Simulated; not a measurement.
# O12Sr4Cu2Te2, PBE: a self-consistent calculation at fixed positions

Program: an electronic-structure code (development build), plane waves with its own PAW datasets. The cell is a slab in vacuum. It was generated, and needn't be a real material.

## Input

Lengths are in Å, energies in eV and positions fractional. Keys for the starting density, mixing and convergence are left out.

```yaml
crystal:
  lattice:
    - [5.534026, 0.0, 0.0]
    - [2.64308, -5.038826, 0.0]
    - [0.0, 0.0, 25.18275281]
  atoms:
    - { symbol: O, position: [0.986888, 0.092841, 0.42980096] }
    - { symbol: O, position: [0.629072, 0.750028, 0.61427165] }
    - { symbol: O, position: [0.05667, 0.551642, 0.44083877] }
    - { symbol: O, position: [0.636855, 0.232407, 0.62376874] }
    - { symbol: O, position: [0.757981, 0.618748, 0.351404] }
    - { symbol: O, position: [0.35249, 0.289691, 0.53987816] }
    - { symbol: O, position: [0.658832, 0.193784, 0.33804067] }
    - { symbol: O, position: [0.344696, 0.823573, 0.52165995] }
    - { symbol: O, position: [0.479549, 0.053365, 0.44092062] }
    - { symbol: O, position: [0.101416, 0.692384, 0.61910726] }
    - { symbol: O, position: [0.264812, 0.695307, 0.35093858] }
    - { symbol: O, position: [0.87563, 0.315637, 0.51680027] }
    - { symbol: Sr, position: [0.207638, 0.201173, 0.35011766] }
    - { symbol: Sr, position: [0.818816, 0.855191, 0.52700352] }
    - { symbol: Sr, position: [0.491406, 0.547965, 0.4325566] }
    - { symbol: Sr, position: [0.152399, 0.15882, 0.62075471] }
    - { symbol: Cu, position: [0.871697, 0.862908, 0.38336832] }
    - { symbol: Cu, position: [0.505175, 0.498218, 0.56945516] }
    - { symbol: Te, position: [0.163892, 0.196187, 0.48497317] }
    - { symbol: Te, position: [0.757993, 0.851399, 0.66195933] }
kpoints:
  mp_grid: { grid: [4, 4, 1], shift: [0.5, 0.0, 0.0] }
magnetization:
  spin_polarized: false
scf:
  occupations: { method: fermi_dirac }
hamiltonian:
  pseudopotentials: { kind: paw }
  xc: pbe
basis:
  ecutwfc: 420
```

## Result

- Free energy: -48190.3871 eV per cell, -2409.5194 eV per atom (its zero depends on the PAW datasets)
- Energy extrapolated to zero smearing: -48190.2462 eV per cell
- Valence electrons: 182
- k-points at the start of the run: 8
- Spin: not polarised

Electrons near each atom are the smooth valence density's integral over a sphere (radii in Å: O 0.95, Sr 1.40, Cu 1.40, Te 1.40). The spheres may overlap, only waves up to 11 Å⁻¹ are summed, and the values aren't ionic charges.

| Atom | Electrons |
|---|---|
| O 1 | 5.73 |
| O 2 | 6.00 |
| O 3 | 5.64 |
| O 4 | 5.59 |
| O 5 | 5.41 |
| O 6 | 5.76 |
| O 7 | 5.38 |
| O 8 | 5.67 |
| O 9 | 5.71 |
| O 10 | 5.60 |
| O 11 | 5.41 |
| O 12 | 6.01 |
| Sr 13 | 8.02 |
| Sr 14 | 8.03 |
| Sr 15 | 8.13 |
| Sr 16 | 8.01 |
| Cu 17 | 18.64 |
| Cu 18 | 18.91 |
| Te 19 | 15.85 |
| Te 20 | 15.19 |

Long-wave Fourier components of the smooth valence density, as its integral over the cell times exp(-iG·r), in electrons:

| h k l | d, Å | Re | Im |
|---|---|---|---|
| 0 0 1 | 25.183 | -145 | -2.90 |
| 0 0 2 | 12.591 | 59.3 | 2.80 |
| 0 0 3 | 8.394 | 16.3 | 1.27 |
| 0 0 4 | 6.296 | -41.7 | -6.99 |
| 0 1 0 | 5.039 | 7.30 | 6.50 |
| 0 0 5 | 5.037 | 20.8 | 10.1 |
| 0 1 1 | 4.941 | -5.65 | -4.71 |
| 0 1 -1 | 4.941 | 0.57 | 3.42 |
| 1 0 0 | 4.901 | -0.13 | 10.3 |
| 1 0 1 | 4.811 | -4.10 | -14.9 |
| 1 0 -1 | 4.811 | 6.45 | 10.3 |
| 1 1 0 | 4.800 | -4.55 | 13.0 |
| 1 1 1 | 4.715 | 2.66 | -6.79 |
| 1 1 -1 | 4.715 | -0.75 | -4.08 |

This state isn't known to be the ground state.
